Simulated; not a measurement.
# LiF4, r2SCAN: a self-consistent calculation at fixed positions

Program: an electronic-structure code (development build), plane waves with its own PAW datasets. The system is an isolated atom, molecule or cluster in a periodic box.

## Input

Lengths are in Å, energies in eV and positions fractional. Keys for the starting density, mixing and convergence are left out.

```yaml
crystal:
  lattice:
    - [12.173077, 0.0, 0.0]
    - [0.0, 12.061033, 0.0]
    - [0.0, 0.0, 12.153916]
  atoms:
    - { symbol: Li, position: [0.523122537, 0.477145654, 0.4799799] }
    - { symbol: F, position: [0.597182507, 0.609295271, 0.512712077] }
    - { symbol: F, position: [0.497801187, 0.397663824, 0.612281127] }
    - { symbol: F, position: [0.612891394, 0.390704729, 0.387718873] }
    - { symbol: F, position: [0.387108606, 0.511667336, 0.411929484] }
kpoints:
  mp_grid: { grid: [1, 1, 1], shift: [0.0, 0.0, 0.0] }
magnetization:
  spin_polarized: false
scf:
  occupations: { method: fermi_dirac }
  lower_state_search: "off"
hamiltonian:
  pseudopotentials: { kind: paw }
  xc: r2scan
total_charge: -1
basis:
  ecutwfc: 500
```

## Result

- Free energy: -3442.2623 eV per cell, -688.4525 eV per atom (its zero depends on the PAW datasets)
- Energy extrapolated to zero smearing: -3441.9887 eV per cell
- Valence electrons: 32
- k-points at the start of the run: 1
- Spin: not polarised

Electrons near each atom are the smooth valence density's integral over a sphere (radii in Å: Li 1.40, F 0.96). The spheres may overlap, only waves up to 11 Å⁻¹ are summed, and the values aren't ionic charges.

| Atom | Electrons |
|---|---|
| Li 1 | 3.82 |
| F 2 | 6.51 |
| F 3 | 6.51 |
| F 4 | 6.51 |
| F 5 | 6.51 |

Long-wave Fourier components of the smooth valence density, as its integral over the cell times exp(-iG·r), in electrons:

| h k l | d, Å | Re | Im |
|---|---|---|---|
| 1 0 0 | 12.173 | -26.5 | 4.40 |
| 0 0 1 | 12.154 | -26.7 | -3.53 |
| 0 1 0 | 12.061 | -26.6 | -4.15 |
| 1 0 1 | 8.601 | 22.5 | -2.36 |
| 1 0 -1 | 8.601 | 21.8 | -5.44 |
| 1 1 0 | 8.568 | 22.7 | 1.56 |
| 1 -1 0 | 8.568 | 21.3 | -6.28 |
| 0 1 1 | 8.561 | 22.0 | 5.51 |
| 0 1 -1 | 8.561 | 22.5 | -1.39 |
| 1 1 1 | 7.003 | -18.5 | -3.97 |
| 1 1 -1 | 7.003 | -18.2 | 4.07 |
| 1 -1 1 | 7.003 | -17.8 | 4.83 |
| 1 -1 -1 | 7.003 | -19.1 | 3.70 |
| 2 0 0 | 6.087 | 13.3 | -6.87 |

This state isn't known to be the ground state.
